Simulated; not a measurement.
# Ni4V2Sn2, r2SCAN: a self-consistent calculation at fixed positions

Program: an electronic-structure code (development build), plane waves with its own PAW datasets. The cell is a crystal's, with a point defect. It was generated, and needn't be a real material.

## Input

Lengths are in Å, energies in eV and positions fractional. Keys for the starting density, mixing and convergence are left out.

```yaml
crystal:
  lattice:
    - [-6.006399, 3.000562, 2.92712]
    - [3.022558, -0.004131, 2.969967]
    - [3.028582, 3.061483, -0.010156]
  atoms:
    - { symbol: Ni, position: [0.143674, 0.386909, 0.363011] }
    - { symbol: Ni, position: [0.630739, 0.898281, 0.863189] }
    - { symbol: Ni, position: [0.390629, 0.139311, 0.131102] }
    - { symbol: V, position: [0.877203, 0.6139, 0.623239] }
    - { symbol: Sn, position: [0.005082, 0.00988, 0.999157] }
    - { symbol: Sn, position: [0.505808, 0.516587, 0.493978] }
    - { symbol: V, position: [0.258727, 0.749352, 0.782987] }
    - { symbol: Ni, position: [0.754049, 0.225996, 0.25229] }
kpoints:
  mp_grid: { grid: [3, 5, 5], shift: [0.0, 0.5, 0.0] }
magnetization:
  spin_polarized: false
scf:
  occupations: { method: fermi_dirac }
  lower_state_search: "off"
hamiltonian:
  pseudopotentials: { kind: paw }
  xc: r2scan
basis:
  ecutwfc: 500
```

## Result

- Free energy: -41292.7985 eV per cell, -5161.5998 eV per atom (its zero depends on the PAW datasets)
- Energy extrapolated to zero smearing: -41292.7018 eV per cell
- Valence electrons: 126
- k-points at the start of the run: 38
- Spin: not polarised

Electrons near each atom are the smooth valence density's integral over a sphere (radii in Å: Ni 1.38, V 1.40, Sn 1.40). The spheres may overlap, only waves up to 11 Å⁻¹ are summed, and the values aren't ionic charges.

| Atom | Electrons |
|---|---|
| Ni 1 | 17.91 |
| Ni 2 | 17.87 |
| Ni 3 | 17.88 |
| V 4 | 12.45 |
| Sn 5 | 12.68 |
| Sn 6 | 12.72 |
| V 7 | 12.30 |
| Ni 8 | 17.76 |

Long-wave Fourier components of the smooth valence density, as the integral over the cell of the density times exp(-iG·r), in electrons:

| h k l | d, Å | Re | Im |
|---|---|---|---|
| 1 0 0 | 6.882 | -5.91 | 1.83 |
| 0 0 1 | 3.682 | 5.06 | -10.1 |
| 1 -1 -1 | 3.644 | -0.60 | -6.47 |
| 0 1 0 | 3.601 | 5.21 | -10.8 |
| 1 0 -1 | 3.491 | -2.01 | 2.71 |
| 1 -1 0 | 3.482 | -7.07 | 9.26 |
| 0 1 1 | 3.475 | -5.18 | 4.18 |
| 2 0 0 | 3.441 | -6.69 | -4.76 |
| 1 0 1 | 3.047 | -11.2 | -0.99 |
| 2 -1 -1 | 3.014 | -10.9 | 3.21 |
| 1 1 0 | 2.962 | -10.6 | 6.58 |
| 2 -1 0 | 2.773 | -2.99 | -3.48 |
| 1 1 1 | 2.747 | 2.41 | 0.47 |
| 2 0 -1 | 2.746 | -2.51 | -2.00 |

This state isn't known to be the ground state. Spin polarisation was switched off, and a magnetic state may lie much lower.
